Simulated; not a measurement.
# Li2InAu, PBE: a self-consistent calculation at fixed positions

Program: an electronic-structure code (development build), plane waves with its own PAW datasets. The cell is a known structure type with other elements put in, then strained and with its atoms displaced. It was generated, and needn't be a real material.

## Input

Lengths are in Å, energies in eV and positions fractional. Keys for the starting density, mixing and convergence are left out.

```yaml
crystal:
  lattice:
    - [0.002042, 3.262037, 3.212737]
    - [3.259781, 0.022194, 3.192586]
    - [3.262782, 3.244886, 0.019193]
  atoms:
    - { symbol: Li, position: [0.223477, 0.252431, 0.284447] }
    - { symbol: Li, position: [0.491849, 0.496232, 0.481354] }
    - { symbol: In, position: [0.991967, 0.034175, 0.979781] }
    - { symbol: Au, position: [0.736852, 0.76025, 0.773476] }
kpoints:
  mp_grid: { grid: [5, 5, 5], shift: [0.5, 0.5, 0.0] }
magnetization:
  spin_polarized: false
scf:
  occupations: { method: fermi_dirac }
  lower_state_search: "off"
hamiltonian:
  pseudopotentials: { kind: paw }
  xc: pbe
basis:
  ecutwfc: 420
```

## Result

- Free energy: -19158.3712 eV per cell, -4789.5928 eV per atom (its zero depends on the PAW datasets)
- Energy extrapolated to zero smearing: -19158.3534 eV per cell
- Valence electrons: 38
- k-points at the start of the run: 63
- Spin: not polarised

Electrons near each atom are the smooth valence density's integral over a sphere (radii in Å: Li 1.40, In 1.40, Au 1.40). The spheres may overlap, only waves up to 11 Å⁻¹ are summed, and the values aren't ionic charges.

| Atom | Electrons |
|---|---|
| Li 1 | 2.75 |
| Li 2 | 2.79 |
| In 3 | 11.58 |
| Au 4 | 17.90 |

Long-wave Fourier components of the smooth valence density, as its integral over the cell times exp(-iG·r), in electrons:

| h k l | d, Å | Re | Im |
|---|---|---|---|
| 1 1 1 | 3.748 | 5.22 | -12.4 |
| 1 0 0 | 3.745 | 6.04 | 12.0 |
| 0 0 1 | 3.718 | 8.32 | 12.5 |
| 0 1 0 | 3.714 | 7.45 | 9.69 |
| 0 1 1 | 3.260 | -4.15 | 2.66 |
| 1 0 1 | 3.242 | -4.54 | 2.67 |
| 1 1 0 | 3.193 | -4.43 | -1.68 |
| 1 1 2 | 2.301 | 17.0 | -1.81 |
| 1 -1 0 | 2.297 | 17.2 | 3.08 |
| 2 1 1 | 2.289 | 17.4 | 0.22 |
| 1 0 -1 | 2.281 | 17.0 | 2.00 |
| 1 2 1 | 2.281 | 17.0 | -2.83 |
| 0 1 -1 | 2.261 | 16.8 | -1.00 |
| 1 2 2 | 1.964 | 5.02 | 3.92 |

This state isn't known to be the ground state.
